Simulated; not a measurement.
# GdPd, r2SCAN: a self-consistent calculation at fixed positions

Program: an electronic-structure code (development build), plane waves with its own PAW datasets. The cell is a known structure type with other elements put in, at an estimated volume. It was generated, and needn't be a real material.

## Input

Lengths are in Å, energies in eV and positions fractional. Keys for the starting density, mixing and convergence are left out.

```yaml
crystal:
  lattice:
    - [1.634462, 2.830968, 0.0]
    - [-1.634462, 2.830968, 0.0]
    - [0.0, 0.0, 4.879346]
  atoms:
    - { symbol: Gd, position: [0.0, 0.0, 0.0] }
    - { symbol: Pd, position: [0.3333, 0.3334, 0.5] }
kpoints:
  mp_grid: { grid: [6, 6, 4], shift: [0.0, 0.0, 0.0] }
magnetization:
  spin_polarized: false
scf:
  occupations: { method: fermi_dirac }
  lower_state_search: standard
hamiltonian:
  pseudopotentials: { kind: paw }
  xc: r2scan
basis:
  ecutwfc: 500
```

## Result

- Free energy: -16324.5390 eV per cell, -8162.2695 eV per atom (its zero depends on the PAW datasets)
- Energy extrapolated to zero smearing: -16324.4661 eV per cell
- Valence electrons: 36
- k-points at the start of the run: 76 (the crystal's symmetry wasn't imposed)
- Spin: not polarised

Electrons near each atom are the smooth valence density's integral over a sphere (radii in Å: Gd 1.40, Pd 1.40). The spheres may overlap, only waves up to 11 Å⁻¹ are summed, and the values aren't ionic charges.

| Atom | Electrons |
|---|---|
| Gd 1 | 15.98 |
| Pd 2 | 17.16 |

Long-wave Fourier components of the smooth valence density, as its integral over the cell times exp(-iG·r), in electrons:

| h k l | d, Å | Re | Im |
|---|---|---|---|
| 0 0 1 | 4.879 | -1.00 | 0.00 |
| 0 1 0 | 2.831 | 4.43 | -9.62 |
| 1 0 0 | 2.831 | 4.44 | -9.63 |
| 1 1 0 | 2.831 | 4.44 | 9.63 |
| 0 1 1 | 2.449 | 13.5 | 8.30 |
| 0 1 -1 | 2.449 | 13.5 | 8.30 |
| 1 0 1 | 2.449 | 13.5 | 8.30 |
| 1 0 -1 | 2.449 | 13.5 | 8.31 |
| 1 1 1 | 2.449 | 13.5 | -8.30 |
| 1 1 -1 | 2.449 | 13.5 | -8.31 |
| 0 0 2 | 2.440 | 18.2 | 0.00 |
| 0 1 2 | 1.848 | 2.58 | -5.65 |
| 0 1 -2 | 1.848 | 2.58 | -5.65 |
| 1 0 2 | 1.848 | 2.58 | -5.65 |

This state isn't known to be the ground state.
